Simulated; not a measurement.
# Pb2I4, r2SCAN: a self-consistent calculation at fixed positions

Program: an electronic-structure code (development build), plane waves with its own PAW datasets. The cell is a known structure type with other elements put in, at an estimated volume. It was generated, and needn't be a real material. It carries a charge of +1 e.

## Input

Lengths are in Å, energies in eV and positions fractional. Keys for the starting density, mixing and convergence are left out.

```yaml
crystal:
  lattice:
    - [4.381345, 0.0, 0.0]
    - [0.0, 4.381345, 0.0]
    - [0.0, 0.0, 12.36589]
  atoms:
    - { symbol: Pb, position: [0.25, 0.75, 0.25], spin: 0.1667 }
    - { symbol: Pb, position: [0.75, 0.25, 0.75], spin: 0.1667 }
    - { symbol: I, position: [0.25, 0.25, 0.3915], spin: 0.1667 }
    - { symbol: I, position: [0.25, 0.25, 0.8915], spin: 0.1667 }
    - { symbol: I, position: [0.75, 0.75, 0.6085], spin: 0.1667 }
    - { symbol: I, position: [0.75, 0.75, 0.1085], spin: 0.1667 }
kpoints:
  mp_grid: { grid: [4, 4, 2], shift: [0.5, 0.5, 0.0] }
magnetization:
  spin_polarized: true
scf:
  occupations: { method: fermi_dirac, width: 0.0817 }
hamiltonian:
  pseudopotentials: { kind: paw }
  xc: r2scan
basis:
  ecutwfc: 500
total_charge: 1.0
```

## Result

- Free energy: -53961.2247 eV per cell, -8993.5375 eV per atom (its zero depends on the PAW datasets)
- Energy extrapolated to zero smearing: -53961.1700 eV per cell
- Valence electrons: 95
- k-points at the start of the run: 6
- Spin: collinear, with every site's spin moment under 0.01 μB

Electrons near each atom are the smooth valence density's integral over a sphere (radii in Å: Pb 1.40, I 1.40). The spheres may overlap, only waves up to 11 Å⁻¹ are summed, and the values aren't ionic charges.

| Atom | Electrons |
|---|---|
| Pb 1 | 12.05 |
| Pb 2 | 12.05 |
| I 3 | 15.09 |
| I 4 | 15.09 |
| I 5 | 15.09 |
| I 6 | 15.09 |

Long-wave Fourier components of the smooth valence density, as the integral over the cell of the density times exp(-iG·r), in electrons:

| h k l | d, Å | Re | Im |
|---|---|---|---|
| 0 0 2 | 6.183 | -11.1 | 0.00 |
| 0 1 1 | 4.130 | 19.2 | 0.00 |
| 0 1 -1 | 4.130 | -19.2 | 0.00 |
| 1 0 1 | 4.130 | -19.2 | 0.00 |
| 1 0 -1 | 4.130 | 19.2 | 0.00 |
| 0 1 2 | 3.575 | 45.3 | 0.00 |
| 0 1 -2 | 3.575 | -45.3 | 0.00 |
| 1 0 2 | 3.575 | 45.3 | 0.00 |
| 1 0 -2 | 3.575 | -45.3 | 0.00 |
| 1 1 0 | 3.098 | -25.9 | 0.00 |
| 1 -1 0 | 3.098 | 25.9 | 0.00 |
| 0 0 4 | 3.091 | -22.6 | 0.00 |
| 0 1 3 | 3.002 | -15.1 | 0.00 |
| 0 1 -3 | 3.002 | 15.1 | 0.00 |

This state isn't known to be the ground state.
